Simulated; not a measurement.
# TeN2Ca2, r2SCAN: a self-consistent calculation at fixed positions

Program: an electronic-structure code (development build), plane waves with its own PAW datasets. The cell is a known structure type with other elements put in, at an estimated volume. It was generated, and needn't be a real material.

## Input

Lengths are in Å, energies in eV and positions fractional. Keys for the starting density, mixing and convergence are left out.

```yaml
crystal:
  lattice:
    - [0.0, 4.014624, 0.0]
    - [4.014624, 0.0, 0.0]
    - [2.007312, 2.007312, -6.709101]
  atoms:
    - { symbol: Te, position: [0.0, 0.0, 0.0] }
    - { symbol: "N", position: [0.25, 0.75, 0.5] }
    - { symbol: "N", position: [0.75, 0.25, 0.5] }
    - { symbol: Ca, position: [0.344, 0.344, 0.312] }
    - { symbol: Ca, position: [0.656, 0.656, 0.688] }
kpoints:
  mp_grid: { grid: [5, 5, 3], shift: [0.0, 0.0, 0.0] }
magnetization:
  spin_polarized: false
scf:
  occupations: { method: fermi_dirac }
  lower_state_search: "off"
hamiltonian:
  pseudopotentials: { kind: paw }
  xc: r2scan
basis:
  ecutwfc: 500
```

## Result

- Free energy: -11407.7545 eV per cell, -2281.5509 eV per atom (its zero depends on the PAW datasets)
- Energy extrapolated to zero smearing: -11407.6601 eV per cell
- Valence electrons: 46
- k-points at the start of the run: 24
- Spin: not polarised

Electrons near each atom are the smooth valence density's integral over a sphere (radii in Å: Te 1.40, N 1.02, Ca 1.40). The spheres may overlap, only waves up to 11 Å⁻¹ are summed, and the values aren't ionic charges.

| Atom | Electrons |
|---|---|
| Te 1 | 14.02 |
| N 2 | 4.50 |
| N 3 | 4.50 |
| Ca 4 | 8.57 |
| Ca 5 | 8.57 |

Long-wave Fourier components of the smooth valence density, as its integral over the cell times exp(-iG·r), in electrons:

| h k l | d, Å | Re | Im |
|---|---|---|---|
| 0 0 1 | 6.709 | -1.88 | 0.00 |
| 0 1 0 | 3.846 | 3.89 | 0.00 |
| 0 1 1 | 3.846 | 3.89 | 0.00 |
| 1 0 0 | 3.846 | 3.89 | 0.00 |
| 1 0 1 | 3.846 | 3.89 | 0.00 |
| 0 0 2 | 3.355 | 8.84 | 0.00 |
| 0 1 2 | 2.988 | 20.3 | 0.00 |
| 0 1 -1 | 2.988 | 20.3 | 0.00 |
| 1 0 2 | 2.988 | 20.3 | 0.00 |
| 1 0 -1 | 2.988 | 20.3 | 0.00 |
| 1 1 1 | 2.839 | 13.1 | 0.00 |
| 1 -1 0 | 2.839 | 13.1 | 0.00 |
| 1 1 0 | 2.614 | 10.3 | 0.00 |
| 1 1 2 | 2.614 | 10.3 | 0.00 |

This state isn't known to be the ground state.
